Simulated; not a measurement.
# Pd4Sn2Ca4, a composed functional: a self-consistent calculation at fixed positions

Program: an electronic-structure code (development build), plane waves with its own PAW datasets. The cell is a known structure type with other elements put in, at an estimated volume. It was generated, and needn't be a real material.

## Input

Lengths are in Å, energies in eV and positions fractional. Keys for the starting density, mixing and convergence are left out.

```yaml
crystal:
  lattice:
    - [-5.141683, 0.0, 2.855904]
    - [0.0, 0.0, 5.711809]
    - [0.0, 7.867382, 2.855904]
  atoms:
    - { symbol: Pd, position: [0.82116, 0.56043, 0.25272] }
    - { symbol: Pd, position: [0.17884, 0.63431, 0.74728] }
    - { symbol: Pd, position: [0.67884, 0.63159, 0.75272] }
    - { symbol: Pd, position: [0.32116, 0.06315, 0.24728] }
    - { symbol: Sn, position: [0.0, 0.3574, 0.0] }
    - { symbol: Sn, position: [0.5, 0.6074, 0.5] }
    - { symbol: Ca, position: [0.83136, 0.97979, 0.40606] }
    - { symbol: Ca, position: [0.16864, 0.21721, 0.59394] }
    - { symbol: Ca, position: [0.66864, 0.06115, 0.90606] }
    - { symbol: Ca, position: [0.33136, 0.63585, 0.09394] }
kpoints:
  mp_grid: { grid: [2, 2, 1], shift: [0, 0, 0] }
magnetization:
  spin_polarized: false
scf:
  occupations: { method: fermi_dirac }
hamiltonian:
  pseudopotentials: { kind: paw }
  xc:
    exchange: pbe
    correlation: pbe
    exx: { coeff: 0.313, omega: 0.32 }
basis:
  ecutwfc: 420
```

## Result

The hybrid ran on the mesh above. Its free energy and density were then corrected to a 4×4×3 mesh, by adding the change that a PBE run showed between the two meshes.

- Free energy: -47242.4881 eV per cell, -4724.2488 eV per atom (its zero depends on the PAW datasets)
- Valence electrons: 140
- k-points at the start of the run: 3
- Spin: not polarised

Electrons near each atom are the smooth valence density's integral over a sphere (radii in Å: Pd 1.40, Sn 1.40, Ca 1.40). The spheres may overlap, only waves up to 11 Å⁻¹ are summed, and the values aren't ionic charges.

| Atom | Electrons |
|---|---|
| Pd 1 | 17.47 |
| Pd 2 | 17.46 |
| Pd 3 | 17.47 |
| Pd 4 | 17.46 |
| Sn 5 | 12.52 |
| Sn 6 | 12.52 |
| Ca 7 | 8.37 |
| Ca 8 | 8.37 |
| Ca 9 | 8.37 |
| Ca 10 | 8.37 |

Long-wave Fourier components of the smooth valence density, as its integral over the cell times exp(-iG·r), in electrons:

| h k l | d, Å | Re | Im |
|---|---|---|---|
| 1 1 1 | 4.759 | -24.9 | 16.9 |
| 0 1 0 | 4.759 | -24.9 | 16.9 |
| 0 1 1 | 4.759 | -16.9 | -24.9 |
| 1 1 0 | 4.759 | -16.9 | -24.9 |
| 1 0 1 | 4.304 | 8.95 | 0.00 |
| 1 0 -1 | 4.304 | 8.95 | 0.00 |
| 0 0 2 | 3.934 | -25.4 | 0.00 |
| 0 1 2 | 3.616 | 8.07 | -9.02 |
| 1 1 2 | 3.616 | 9.02 | 8.07 |
| 1 1 -1 | 3.616 | 8.06 | -9.04 |
| 0 1 -1 | 3.616 | 9.04 | 8.06 |
| 1 0 -2 | 3.124 | 20.0 | 0.00 |
| 1 0 2 | 3.124 | -20.0 | 0.00 |
| 2 1 1 | 2.889 | 2.20 | -2.67 |

This state isn't known to be the ground state.
